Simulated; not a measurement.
# GeFe2Co, r2SCAN: a self-consistent calculation at fixed positions

Program: an electronic-structure code (development build), plane waves with its own PAW datasets. The cell is a known structure type with other elements put in, at an estimated volume. It was generated, and needn't be a real material.

## Input

Lengths are in Å, energies in eV and positions fractional. Keys for the starting density, mixing and convergence are left out.

```yaml
crystal:
  lattice:
    - [0.0, 2.859909, 2.859909]
    - [2.859909, 0.0, 2.859909]
    - [2.859909, 2.859909, 0.0]
  atoms:
    - { symbol: Ge, position: [0.5, 0.5, 0.5] }
    - { symbol: Fe, position: [0.25, 0.25, 0.25] }
    - { symbol: Fe, position: [0.75, 0.75, 0.75] }
    - { symbol: Co, position: [0.0, 0.0, 0.0] }
kpoints:
  mp_grid: { grid: [5, 5, 5], shift: [0.0, 0.0, 0.0] }
magnetization:
  spin_polarized: false
scf:
  occupations: { method: cold, width: 0.0686 }
  lower_state_search: "off"
hamiltonian:
  pseudopotentials: { kind: paw }
  xc: r2scan
basis:
  ecutwfc: 500
```

## Result

- Free energy: -18404.2159 eV per cell, -4601.0540 eV per atom (its zero depends on the PAW datasets)
- Energy extrapolated to zero smearing: -18404.2142 eV per cell
- Valence electrons: 63
- k-points at the start of the run: 10
- Spin: not polarised

Electrons near each atom are the smooth valence density's integral over a sphere (radii in Å: Ge 1.40, Fe 1.40, Co 1.39). The spheres may overlap, only waves up to 11 Å⁻¹ are summed, and the values aren't ionic charges.

| Atom | Electrons |
|---|---|
| Ge 1 | 13.36 |
| Fe 2 | 15.96 |
| Fe 3 | 15.96 |
| Co 4 | 16.87 |

Long-wave Fourier components of the smooth valence density, as the integral over the cell of the density times exp(-iG·r), in electrons:

| h k l | d, Å | Re | Im |
|---|---|---|---|
| 0 0 1 | 3.302 | 3.04 | 0.00 |
| 0 1 0 | 3.302 | 3.04 | 0.00 |
| 1 0 0 | 3.302 | 3.04 | 0.00 |
| 1 1 1 | 3.302 | 3.04 | 0.00 |
| 0 1 1 | 2.860 | -0.59 | 0.00 |
| 1 0 1 | 2.860 | -0.59 | 0.00 |
| 1 1 0 | 2.860 | -0.59 | 0.00 |
| 1 -1 0 | 2.022 | 33.9 | 0.00 |
| 0 1 -1 | 2.022 | 33.9 | 0.00 |
| 1 0 -1 | 2.022 | 33.9 | 0.00 |
| 1 2 1 | 2.022 | 33.9 | 0.00 |
| 2 1 1 | 2.022 | 33.9 | 0.00 |
| 1 1 2 | 2.022 | 33.9 | 0.00 |
| 0 2 1 | 1.725 | 1.90 | 0.00 |

This state isn't known to be the ground state. Spin polarisation was switched off, and a magnetic state may lie much lower.
